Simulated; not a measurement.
# Cs2Cu2Hf2S6, a composed functional: a self-consistent calculation at fixed positions

Program: an electronic-structure code (development build), plane waves with its own PAW datasets. The cell is a known structure type with other elements put in, at an estimated volume. It was generated, and needn't be a real material.

## Input

Lengths are in Å, energies in eV and positions fractional. Keys for the starting density, mixing and convergence are left out.

```yaml
crystal:
  lattice:
    - [3.814246, 0.0, 0.0]
    - [1.907123, -7.188782, 0.0]
    - [0.0, 0.0, -10.021503]
  atoms:
    - { symbol: Cs, position: [0.7447, 0.5106, 0.75] }
    - { symbol: Cs, position: [0.2553, 0.4894, 0.25] }
    - { symbol: Cu, position: [0.4613, 0.0774, 0.75] }
    - { symbol: Cu, position: [0.5387, 0.9226, 0.25] }
    - { symbol: Hf, position: [0.0, 0.0, 0.0] }
    - { symbol: Hf, position: [0.0, 0.0, 0.5] }
    - { symbol: S, position: [0.063, 0.874, 0.75] }
    - { symbol: S, position: [0.937, 0.126, 0.25] }
    - { symbol: S, position: [0.378, 0.244, 0.9515] }
    - { symbol: S, position: [0.622, 0.756, 0.4515] }
    - { symbol: S, position: [0.622, 0.756, 0.0485] }
    - { symbol: S, position: [0.378, 0.244, 0.5485] }
kpoints:
  mp_grid: { grid: [5, 3, 2], shift: [0.5, 0.0, 0.0] }
magnetization:
  spin_polarized: false
scf:
  occupations: { method: gaussian, width: 0.1915 }
  lower_state_search: "off"
hamiltonian:
  pseudopotentials: { kind: paw }
  xc:
    exchange: { pbe: { weight: 1.0, kappa: 0.963, mu: 0.2456 } }
    correlation: { pbe: { weight: 1.0, beta: 0.0664 } }
basis:
  ecutwfc: 420
```

## Result

- Free energy: -61665.1279 eV per cell, -5138.7607 eV per atom (its zero depends on the PAW datasets)
- Energy extrapolated to zero smearing: -61665.1279 eV per cell
- Valence electrons: 144
- k-points at the start of the run: 16
- Spin: not polarised

Electrons near each atom are the smooth valence density's integral over a sphere (radii in Å: Cs 1.40, Cu 1.40, Hf 1.40, S 1.32). The spheres may overlap, only waves up to 11 Å⁻¹ are summed, and the values aren't ionic charges.

| Atom | Electrons |
|---|---|
| Cs 1 | 6.74 |
| Cs 2 | 6.74 |
| Cu 3 | 18.67 |
| Cu 4 | 18.67 |
| Hf 5 | 23.79 |
| Hf 6 | 23.79 |
| S 7 | 5.45 |
| S 8 | 5.45 |
| S 9 | 5.41 |
| S 10 | 5.41 |
| S 11 | 5.41 |
| S 12 | 5.41 |

Long-wave Fourier components of the smooth valence density, as its integral over the cell times exp(-iG·r), in electrons:

| h k l | d, Å | Re | Im |
|---|---|---|---|
| 0 1 0 | 7.189 | 73.1 | 0.00 |
| 0 1 1 | 5.841 | 14.4 | 0.00 |
| 0 1 -1 | 5.841 | -14.4 | 0.00 |
| 0 0 2 | 5.011 | 3.76 | 0.00 |
| 0 1 2 | 4.111 | 16.5 | 0.00 |
| 0 1 -2 | 4.111 | 16.5 | 0.00 |
| 1 0 0 | 3.687 | 4.12 | 0.00 |
| 1 1 0 | 3.687 | 4.12 | 0.00 |
| 0 2 0 | 3.594 | 50.1 | 0.00 |
| 1 0 1 | 3.460 | 4.97 | 0.00 |
| 1 0 -1 | 3.460 | -4.97 | 0.00 |
| 1 1 1 | 3.460 | -4.97 | 0.00 |
| 1 1 -1 | 3.460 | 4.97 | 0.00 |
| 0 2 1 | 3.383 | 20.1 | 0.00 |

This state isn't known to be the ground state.
